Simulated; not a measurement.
# Se4Ge4Pt4, PBE: a self-consistent calculation at fixed positions

Program: an electronic-structure code (development build), plane waves with its own PAW datasets. The cell is a crystal's, with a point defect. It was generated, and needn't be a real material.

## Input

Lengths are in Å, energies in eV and positions fractional. Keys for the starting density, mixing and convergence are left out.

```yaml
crystal:
  lattice:
    - [5.722146, 0.026784, -0.01381]
    - [0.027038, 5.783547, -0.03271]
    - [-0.013757, -0.032279, 5.909099]
  atoms:
    - { symbol: Se, position: [0.40141, 0.149547, 0.6066] }
    - { symbol: Ge, position: [0.616918, 0.851991, 0.111347] }
    - { symbol: Ge, position: [0.118928, 0.14227, 0.113532] }
    - { symbol: Ge, position: [0.873573, 0.860723, 0.644491] }
    - { symbol: Pt, position: [0.998991, 0.747694, 0.024559] }
    - { symbol: Pt, position: [0.983974, 0.255567, 0.489168] }
    - { symbol: Pt, position: [0.495987, 0.722685, 0.494984] }
    - { symbol: Pt, position: [0.512054, 0.271706, 0.01098] }
    - { symbol: Se, position: [0.62611, 0.389997, 0.386357] }
    - { symbol: Ge, position: [0.36408, 0.631462, 0.878525] }
    - { symbol: Se, position: [0.867177, 0.368376, 0.866424] }
    - { symbol: Se, position: [0.119447, 0.620327, 0.392468] }
kpoints:
  mp_grid: { grid: [3, 3, 3], shift: [0.0, 0.0, 0.0] }
magnetization:
  spin_polarized: false
scf:
  occupations: { method: fermi_dirac }
  lower_state_search: "off"
hamiltonian:
  pseudopotentials: { kind: paw }
  xc: pbe
basis:
  ecutwfc: 420
```

## Result

- Free energy: -89147.6159 eV per cell, -7428.9680 eV per atom (its zero depends on the PAW datasets)
- Energy extrapolated to zero smearing: -89147.5344 eV per cell
- Valence electrons: 192
- k-points at the start of the run: 14
- Spin: not polarised

Electrons near each atom are the smooth valence density's integral over a sphere (radii in Å: Se 1.40, Ge 1.40, Pt 1.40). The spheres may overlap, only waves up to 11 Å⁻¹ are summed, and the values aren't ionic charges.

| Atom | Electrons |
|---|---|
| Se 1 | 15.20 |
| Ge 2 | 13.37 |
| Ge 3 | 13.29 |
| Ge 4 | 13.20 |
| Pt 5 | 17.51 |
| Pt 6 | 17.53 |
| Pt 7 | 17.66 |
| Pt 8 | 17.47 |
| Se 9 | 15.99 |
| Ge 10 | 13.50 |
| Se 11 | 15.62 |
| Se 12 | 15.68 |

Long-wave Fourier components of the smooth valence density, as the integral over the cell of the density times exp(-iG·r), in electrons:

| h k l | d, Å | Re | Im |
|---|---|---|---|
| 0 0 1 | 5.909 | -3.18 | -1.59 |
| 0 1 0 | 5.783 | -13.2 | -2.15 |
| 1 0 0 | 5.722 | -1.16 | 4.50 |
| 0 1 -1 | 4.156 | 2.51 | 0.08 |
| 1 0 -1 | 4.120 | 5.30 | 1.69 |
| 0 1 1 | 4.110 | 5.98 | 4.31 |
| 1 0 1 | 4.101 | 0.56 | 0.42 |
| 1 1 0 | 4.087 | 5.35 | 0.87 |
| 1 -1 0 | 4.049 | -1.49 | -2.60 |
| 1 1 -1 | 3.379 | 2.07 | 13.1 |
| 1 -1 1 | 3.347 | 1.83 | -14.7 |
| 1 1 1 | 3.344 | -1.75 | 12.7 |
| 1 -1 -1 | 3.333 | 3.03 | -10.4 |
| 0 0 2 | 2.954 | 48.4 | 0.16 |

This state isn't known to be the ground state.
